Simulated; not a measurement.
# Bi2Se3, PBE: a self-consistent calculation at fixed positions

Program: an electronic-structure code (development build), plane waves with its own PAW datasets. The cell is a known structure type with other elements put in, then strained and with its atoms displaced. It was generated, and needn't be a real material.

## Input

Lengths are in Å, energies in eV and positions fractional. Keys for the starting density, mixing and convergence are left out.

```yaml
crystal:
  lattice:
    - [4.104266, 0.03093, 0.048852]
    - [-2.025347, 3.75603, 0.008732]
    - [-1.929977, 1.330441, 9.870565]
  atoms:
    - { symbol: Bi, position: [0.417723, 0.622237, 0.199275] }
    - { symbol: Bi, position: [0.61671, 0.416592, 0.803881] }
    - { symbol: Se, position: [0.022539, 0.020864, 0.003987] }
    - { symbol: Se, position: [0.214735, 0.772586, 0.618737] }
    - { symbol: Se, position: [0.804983, 0.212244, 0.373873] }
kpoints:
  mp_grid: { grid: [5, 5, 2], shift: [0.0, 0.0, 0.5] }
magnetization:
  spin_polarized: false
scf:
  occupations: { method: fermi_dirac }
  lower_state_search: "off"
hamiltonian:
  pseudopotentials: { kind: paw }
  xc: pbe
basis:
  ecutwfc: 420
```

## Result

- Free energy: -41201.8751 eV per cell, -8240.3750 eV per atom (its zero depends on the PAW datasets)
- Energy extrapolated to zero smearing: -41201.8738 eV per cell
- Valence electrons: 78
- k-points at the start of the run: 25
- Spin: not polarised

Electrons near each atom are the smooth valence density's integral over a sphere (radii in Å: Bi 1.40, Se 1.40). The spheres may overlap, only waves up to 11 Å⁻¹ are summed, and the values aren't ionic charges.

| Atom | Electrons |
|---|---|
| Bi 1 | 12.60 |
| Bi 2 | 12.59 |
| Se 3 | 14.92 |
| Se 4 | 14.76 |
| Se 5 | 14.79 |

Long-wave Fourier components of the smooth valence density, as its integral over the cell times exp(-iG·r), in electrons:

| h k l | d, Å | Re | Im |
|---|---|---|---|
| 0 0 1 | 9.881 | 2.24 | -0.98 |
| 0 0 2 | 4.940 | -3.42 | -0.31 |
| 0 1 0 | 3.732 | 1.70 | 0.43 |
| 0 1 1 | 3.670 | -2.01 | -4.06 |
| 1 0 0 | 3.612 | 3.73 | -0.50 |
| 1 -1 -1 | 3.552 | 4.80 | -1.19 |
| 1 0 -1 | 3.499 | -3.51 | -0.15 |
| 1 -1 0 | 3.492 | -3.80 | 2.26 |
| 0 1 -1 | 3.337 | 10.0 | 0.70 |
| 1 0 1 | 3.295 | 8.24 | -0.68 |
| 0 0 3 | 3.294 | 12.8 | 0.65 |
| 1 -1 -2 | 3.211 | 7.23 | -1.53 |
| 0 1 2 | 3.207 | 50.0 | -2.31 |
| 1 -1 1 | 3.083 | 48.2 | -2.16 |

This state isn't known to be the ground state.
